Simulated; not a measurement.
# CH4, r2SCAN: a self-consistent calculation at fixed positions

Program: an electronic-structure code (development build), plane waves with its own PAW datasets. The system is an isolated atom, molecule or cluster in a periodic box.

## Input

Lengths are in Å, energies in eV and positions fractional. Keys for the starting density, mixing and convergence are left out.

```yaml
crystal:
  lattice:
    - [13.099623, 0.0, 0.0]
    - [0.0, 13.122875, 0.0]
    - [0.0, 0.0, 12.986092]
  atoms:
    - { symbol: C, position: [0.52168062, 0.488960055, 0.486539889] }
    - { symbol: H, position: [0.438628725, 0.494018258, 0.455911404] }
    - { symbol: H, position: [0.559971426, 0.562148463, 0.484426594] }
    - { symbol: H, position: [0.516593125, 0.451442629, 0.557536581] }
    - { symbol: H, position: [0.561371275, 0.437851537, 0.442463419] }
kpoints:
  mp_grid: { grid: [1, 1, 1], shift: [0.0, 0.0, 0.0] }
magnetization:
  spin_polarized: false
scf:
  occupations: { method: fermi_dirac }
  lower_state_search: "off"
hamiltonian:
  pseudopotentials: { kind: paw }
  xc: r2scan
basis:
  ecutwfc: 500
```

## Result

- Free energy: -316.4338 eV per cell, -63.2868 eV per atom (its zero depends on the PAW datasets)
- Energy extrapolated to zero smearing: -316.4338 eV per cell
- Valence electrons: 8
- k-points at the start of the run: 1
- Spin: not polarised

Electrons near each atom are the smooth valence density's integral over a sphere (radii in Å: C 1.06, H 0.66). The spheres may overlap, only waves up to 11 Å⁻¹ are summed, and the values aren't ionic charges.

| Atom | Electrons |
|---|---|
| C 1 | 4.66 |
| H 2 | 0.79 |
| H 3 | 0.88 |
| H 4 | 0.93 |
| H 5 | 0.97 |

Long-wave Fourier components of the smooth valence density, as its integral over the cell times exp(-iG·r), in electrons:

| h k l | d, Å | Re | Im |
|---|---|---|---|
| 0 1 0 | 13.123 | -7.61 | -0.59 |
| 1 0 0 | 13.100 | -7.55 | 0.98 |
| 0 0 1 | 12.986 | -7.61 | -0.69 |
| 1 1 0 | 9.271 | 7.25 | -0.34 |
| 1 -1 0 | 9.271 | 7.13 | -1.47 |
| 0 1 1 | 9.230 | 7.22 | 1.19 |
| 0 1 -1 | 9.230 | 7.28 | -0.12 |
| 1 0 1 | 9.222 | 7.27 | -0.31 |
| 1 0 -1 | 9.222 | 7.12 | -1.57 |
| 1 1 1 | 7.545 | -6.93 | -0.27 |
| 1 1 -1 | 7.545 | -6.86 | 0.97 |
| 1 -1 1 | 7.545 | -6.88 | 0.81 |
| 1 -1 -1 | 7.545 | -6.71 | 1.96 |
| 0 2 0 | 6.561 | 6.55 | 1.07 |

This state isn't known to be the ground state.
